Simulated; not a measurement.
# Pd5Ce, r2SCAN: a self-consistent calculation at fixed positions

Program: an electronic-structure code (development build), plane waves with its own PAW datasets. The cell matches entry 1525516 of the Crystallography Open Database, at 1.008 times its volume per atom.

## Input

Lengths are in Å, energies in eV and positions fractional. Keys for the starting density, mixing and convergence are left out.

```yaml
crystal:
  lattice:
    - [5.38815443, 0.0, 0.0]
    - [-2.69407721, 4.66627411, 0.0]
    - [0.0, 0.0, 4.18878113]
  atoms:
    - { symbol: Pd, position: [0.3333, 0.6667, 0.0], spin: 1.0 }
    - { symbol: Pd, position: [0.6666, 0.3333, 0.0], spin: -1.0 }
    - { symbol: Ce, position: [0.0, 0.0, 0.0], spin: 1.0 }
    - { symbol: Pd, position: [0.5, 0.0, 0.5], spin: -1.0 }
    - { symbol: Pd, position: [0.5, 0.5, 0.5], spin: 1.0 }
    - { symbol: Pd, position: [0.0, 0.5, 0.5], spin: -1.0 }
kpoints:
  mp_grid: { grid: [4, 4, 4], shift: [0.0, 0.0, 0.5] }
magnetization:
  spin_polarized: true
scf:
  occupations: { method: fermi_dirac, width: 0.0193 }
hamiltonian:
  pseudopotentials: { kind: paw }
  xc: r2scan
basis:
  ecutwfc: 500
```

## Result

- Free energy: -41521.4019 eV per cell, -6920.2337 eV per atom (its zero depends on the PAW datasets)
- Energy extrapolated to zero smearing: -41521.3976 eV per cell
- Valence electrons: 102
- k-points at the start of the run: 32 (the crystal's symmetry wasn't imposed)
- Spin: collinear
- Total spin moment of the cell: about 0.0 μB

Electrons near each atom are the smooth valence density's integral over a sphere (radii in Å: Pd 1.40, Ce 1.40). The spheres may overlap, only waves up to 11 Å⁻¹ are summed, and the values aren't ionic charges. The spin moments are the program's own, from other spheres that don't overlap.

| Atom | Electrons | Spin moment, μB |
|---|---|---|
| Pd 1 | 17.55 | -0.20 |
| Pd 2 | 17.55 | -0.20 |
| Ce 3 | 9.25 | 0.95 |
| Pd 4 | 17.52 | -0.23 |
| Pd 5 | 17.52 | -0.23 |
| Pd 6 | 17.52 | -0.23 |

Long-wave Fourier components of the smooth valence density, as the integral over the cell of the density times exp(-iG·r), in electrons:

| h k l | d, Å | Re | Im |
|---|---|---|---|
| 1 0 0 | 4.666 | -22.2 | 0.00 |
| 1 -1 0 | 4.666 | -22.2 | 0.00 |
| 0 1 0 | 4.666 | -22.1 | 0.00 |
| 0 0 1 | 4.189 | -7.17 | 0.00 |
| 1 0 1 | 3.117 | 4.85 | 0.00 |
| 1 0 -1 | 3.117 | 4.84 | 0.00 |
| 1 -1 1 | 3.117 | 4.84 | 0.00 |
| 1 -1 -1 | 3.117 | 4.85 | 0.00 |
| 0 1 1 | 3.117 | 4.85 | 0.00 |
| 0 1 -1 | 3.117 | 4.85 | 0.00 |
| 2 -1 0 | 2.694 | 14.2 | 0.01 |
| 1 1 0 | 2.694 | 14.2 | 0.01 |
| 1 -2 0 | 2.694 | 14.2 | 0.01 |
| 2 0 0 | 2.333 | 20.8 | -0.01 |

This state isn't known to be the ground state. An open f shell has many self-consistent states, and a run often ends in a higher one.
